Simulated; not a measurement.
# AgLa, r2SCAN: a self-consistent calculation at fixed positions

Program: an electronic-structure code (development build), plane waves with its own PAW datasets. The cell matches entry 1509429 of the Crystallography Open Database, at 0.997 times its volume per atom.

## Input

Lengths are in Å, energies in eV and positions fractional. Keys for the starting density, mixing and convergence are left out.

```yaml
crystal:
  lattice:
    - [3.809956, 0.0, 0.0]
    - [0.0, 3.809956, 0.0]
    - [0.0, 0.0, 3.809956]
  atoms:
    - { symbol: Ag, position: [0.0, 0.0, 0.0] }
    - { symbol: La, position: [0.5, 0.5, 0.5] }
kpoints:
  mp_grid: { grid: [5, 5, 5], shift: [0.5, 0.5, 0.5] }
magnetization:
  spin_polarized: false
scf:
  occupations: { method: fermi_dirac }
  lower_state_search: "off"
hamiltonian:
  pseudopotentials: { kind: paw }
  xc: r2scan
basis:
  ecutwfc: 500
```

## Result

- Free energy: -13869.1635 eV per cell, -6934.5818 eV per atom (its zero depends on the PAW datasets)
- Energy extrapolated to zero smearing: -13869.1329 eV per cell
- Valence electrons: 30
- k-points at the start of the run: 10
- Spin: not polarised

Electrons near each atom are the smooth valence density's integral over a sphere (radii in Å: Ag 1.40, La 1.40). The spheres may overlap, only waves up to 11 Å⁻¹ are summed, and the values aren't ionic charges.

| Atom | Electrons |
|---|---|
| Ag 1 | 18.12 |
| La 2 | 8.16 |

Long-wave Fourier components of the smooth valence density, as its integral over the cell times exp(-iG·r), in electrons:

| h k l | d, Å | Re | Im |
|---|---|---|---|
| 0 0 1 | 3.810 | 9.12 | 0.00 |
| 0 1 0 | 3.810 | 9.12 | 0.00 |
| 1 0 0 | 3.810 | 9.12 | 0.00 |
| 0 1 1 | 2.694 | 14.8 | 0.00 |
| 0 1 -1 | 2.694 | 14.8 | 0.00 |
| 1 0 1 | 2.694 | 14.8 | 0.00 |
| 1 0 -1 | 2.694 | 14.8 | 0.00 |
| 1 1 0 | 2.694 | 14.8 | 0.00 |
| 1 -1 0 | 2.694 | 14.8 | 0.00 |
| 1 1 1 | 2.200 | 7.28 | 0.00 |
| 1 1 -1 | 2.200 | 7.28 | 0.00 |
| 1 -1 1 | 2.200 | 7.28 | 0.00 |
| 1 -1 -1 | 2.200 | 7.28 | 0.00 |
| 0 0 2 | 1.905 | 8.87 | 0.00 |

This state isn't known to be the ground state.
